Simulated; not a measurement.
# Ge4Au4Y4, PBE: a self-consistent calculation at fixed positions

Program: an electronic-structure code (development build), plane waves with its own PAW datasets. The cell is disordered. It was generated, and needn't be a real material.

## Input

Lengths are in Å, energies in eV and positions fractional. Keys for the starting density, mixing and convergence are left out.

```yaml
crystal:
  lattice:
    - [5.684019, 0.489684, -0.247394]
    - [0.643242, 6.410211, -0.649398]
    - [-0.015821, 0.172961, 7.212554]
  atoms:
    - { symbol: Ge, position: [0.992283, 0.217685, 0.939578] }
    - { symbol: Ge, position: [0.137234, 0.601411, 0.163375] }
    - { symbol: Ge, position: [0.838172, 0.889289, 0.865236] }
    - { symbol: Ge, position: [0.214141, 0.92717, 0.437314] }
    - { symbol: Au, position: [0.092264, 0.538088, 0.49812] }
    - { symbol: Au, position: [0.307163, 0.171204, 0.207954] }
    - { symbol: Au, position: [0.36172, 0.95584, 0.879806] }
    - { symbol: Au, position: [0.431563, 0.217415, 0.55797] }
    - { symbol: "Y", position: [0.501498, 0.381611, 0.936417] }
    - { symbol: "Y", position: [0.593593, 0.642918, 0.601878] }
    - { symbol: "Y", position: [0.649842, 0.775749, 0.19252] }
    - { symbol: "Y", position: [0.813672, 0.229012, 0.30734] }
kpoints:
  mp_grid: { grid: [3, 3, 3], shift: [0.0, 0.5, 0.0] }
magnetization:
  spin_polarized: false
scf:
  occupations: { method: fermi_dirac }
  lower_state_search: "off"
hamiltonian:
  pseudopotentials: { kind: paw }
  xc: pbe
basis:
  ecutwfc: 420
```

## Result

- Free energy: -85173.0555 eV per cell, -7097.7546 eV per atom (its zero depends on the PAW datasets)
- Energy extrapolated to zero smearing: -85172.9177 eV per cell
- Valence electrons: 176
- k-points at the start of the run: 14
- Spin: not polarised

Electrons near each atom are the smooth valence density's integral over a sphere (radii in Å: Ge 1.40, Au 1.40, Y 1.40). The spheres may overlap, only waves up to 11 Å⁻¹ are summed, and the values aren't ionic charges.

| Atom | Electrons |
|---|---|
| Ge 1 | 13.16 |
| Ge 2 | 12.97 |
| Ge 3 | 12.90 |
| Ge 4 | 13.11 |
| Au 5 | 17.95 |
| Au 6 | 18.22 |
| Au 7 | 18.03 |
| Au 8 | 18.05 |
| Y 9 | 9.05 |
| Y 10 | 8.99 |
| Y 11 | 9.02 |
| Y 12 | 9.00 |

Long-wave Fourier components of the smooth valence density, as the integral over the cell of the density times exp(-iG·r), in electrons:

| h k l | d, Å | Re | Im |
|---|---|---|---|
| 0 0 1 | 7.190 | 0.08 | -8.70 |
| 0 1 0 | 6.344 | 15.2 | -13.0 |
| 1 0 0 | 5.606 | -5.21 | -34.3 |
| 0 1 -1 | 4.931 | 22.9 | -10.1 |
| 1 1 0 | 4.651 | -26.3 | 2.37 |
| 0 1 1 | 4.600 | 11.4 | 7.68 |
| 1 0 -1 | 4.486 | 16.9 | 21.9 |
| 1 0 1 | 4.359 | -9.86 | 1.15 |
| 1 1 -1 | 4.047 | 1.44 | -17.4 |
| 1 -1 0 | 3.861 | -3.56 | -15.7 |
| 1 1 1 | 3.777 | 6.44 | -4.38 |
| 0 0 2 | 3.595 | 18.4 | 12.2 |
| 1 -1 1 | 3.433 | 10.9 | 26.2 |
| 1 -1 -1 | 3.370 | 12.3 | 7.97 |

This state isn't known to be the ground state.
